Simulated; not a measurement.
# KS2Si2, r2SCAN: a self-consistent calculation at fixed positions

Program: an electronic-structure code (development build), plane waves with its own PAW datasets. The cell is a known structure type with other elements put in, then strained and with its atoms displaced. It was generated, and needn't be a real material.

## Input

Lengths are in Å, energies in eV and positions fractional. Keys for the starting density, mixing and convergence are left out.

```yaml
crystal:
  lattice:
    - [-0.021223, 4.481871, -0.032254]
    - [4.573312, -0.021223, -0.031734]
    - [2.315723, 2.270653, -5.654692]
  atoms:
    - { symbol: K, position: [0.988532, 0.995971, 0.990395] }
    - { symbol: S, position: [0.715447, 0.25361, 0.524556] }
    - { symbol: S, position: [0.234847, 0.749119, 0.489967] }
    - { symbol: Si, position: [0.35169, 0.378028, 0.265522] }
    - { symbol: Si, position: [0.601636, 0.600279, 0.764728] }
kpoints:
  mp_grid: { grid: [4, 4, 3], shift: [0.0, 0.5, 0.5] }
magnetization:
  spin_polarized: false
scf:
  occupations: { method: methfessel_paxton, width: 0.0439 }
  lower_state_search: "off"
hamiltonian:
  pseudopotentials: { kind: paw }
  xc: r2scan
basis:
  ecutwfc: 500
```

## Result

- Free energy: -4631.4810 eV per cell, -926.2962 eV per atom (its zero depends on the PAW datasets)
- Energy extrapolated to zero smearing: -4631.4812 eV per cell
- Valence electrons: 29
- k-points at the start of the run: 24
- Spin: not polarised

Electrons near each atom are the smooth valence density's integral over a sphere (radii in Å: K 1.40, S 1.32, Si 1.40). The spheres may overlap, only waves up to 11 Å⁻¹ are summed, and the values aren't ionic charges.

| Atom | Electrons |
|---|---|
| K 1 | 7.84 |
| S 2 | 5.23 |
| S 3 | 5.22 |
| Si 4 | 2.89 |
| Si 5 | 2.87 |

Long-wave Fourier components of the smooth valence density, as its integral over the cell times exp(-iG·r), in electrons:

| h k l | d, Å | Re | Im |
|---|---|---|---|
| 0 0 1 | 5.622 | -2.24 | 0.88 |
| 0 1 1 | 4.257 | 4.71 | 0.57 |
| 0 1 0 | 4.215 | 3.17 | -0.03 |
| 1 0 1 | 4.184 | 3.12 | 0.64 |
| 1 0 0 | 4.142 | 3.07 | -0.03 |
| 1 -1 0 | 3.216 | 1.89 | -0.53 |
| 1 1 1 | 3.186 | 1.80 | 0.52 |
| 0 1 2 | 2.919 | 4.96 | 0.67 |
| 1 0 2 | 2.896 | 6.70 | 0.95 |
| 0 1 -1 | 2.879 | 5.34 | -0.04 |
| 1 0 -1 | 2.855 | 6.64 | 0.48 |
| 0 0 2 | 2.811 | 7.59 | 0.45 |
| 1 1 2 | 2.796 | 9.08 | 1.26 |
| 1 -1 1 | 2.792 | 9.39 | 1.04 |

This state isn't known to be the ground state.
